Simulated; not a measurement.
# LuS2Rb, PBE: a self-consistent calculation at fixed positions

Program: an electronic-structure code (development build), plane waves with its own PAW datasets. The cell is a known structure type with other elements put in, at an estimated volume. It was generated, and needn't be a real material.

## Input

Lengths are in Å, energies in eV and positions fractional. Keys for the starting density, mixing and convergence are left out.

```yaml
crystal:
  lattice:
    - [2.127707, 3.685296, 0.0]
    - [-2.127707, 3.685296, 0.0]
    - [0.0, -2.456861, 7.190625]
  atoms:
    - { symbol: Lu, position: [0.0, 0.0, 0.0] }
    - { symbol: S, position: [0.25716, 0.25716, 0.77148] }
    - { symbol: S, position: [0.74284, 0.74284, 0.22852] }
    - { symbol: Rb, position: [0.5, 0.5, 0.5] }
kpoints:
  mp_grid: { grid: [5, 5, 3], shift: [0.5, 0.5, 0.5] }
magnetization:
  spin_polarized: false
scf:
  occupations: { method: fermi_dirac }
  lower_state_search: "off"
hamiltonian:
  pseudopotentials: { kind: paw }
  xc: pbe
basis:
  ecutwfc: 420
```

## Result

- Free energy: -19810.2664 eV per cell, -4952.5666 eV per atom (its zero depends on the PAW datasets)
- Energy extrapolated to zero smearing: -19810.2664 eV per cell
- Valence electrons: 46
- k-points at the start of the run: 24
- Spin: not polarised

Electrons near each atom are the smooth valence density's integral over a sphere (radii in Å: Lu 1.40, S 1.32, Rb 1.40). The spheres may overlap, only waves up to 11 Å⁻¹ are summed, and the values aren't ionic charges.

| Atom | Electrons |
|---|---|
| Lu 1 | 22.56 |
| S 2 | 5.28 |
| S 3 | 5.28 |
| Rb 4 | 7.52 |

Long-wave Fourier components of the smooth valence density, as its integral over the cell times exp(-iG·r), in electrons:

| h k l | d, Å | Re | Im |
|---|---|---|---|
| 0 0 1 | 7.191 | 16.7 | 0.00 |
| 0 1 0 | 3.633 | 13.3 | 0.00 |
| 1 0 0 | 3.633 | 13.3 | 0.00 |
| 1 1 -1 | 3.633 | 13.3 | 0.00 |
| 0 0 2 | 3.595 | 17.1 | 0.00 |
| 0 1 -1 | 3.487 | 16.7 | 0.00 |
| 1 0 -1 | 3.487 | 16.7 | 0.00 |
| 1 1 0 | 3.487 | 16.7 | 0.00 |
| 0 1 1 | 3.043 | 26.9 | 0.00 |
| 1 0 1 | 3.043 | 26.9 | 0.00 |
| 1 1 -2 | 3.043 | 26.9 | 0.00 |
| 0 1 -2 | 2.802 | 11.6 | 0.00 |
| 1 0 -2 | 2.802 | 11.6 | 0.00 |
| 1 1 1 | 2.802 | 11.6 | 0.00 |

This state isn't known to be the ground state.
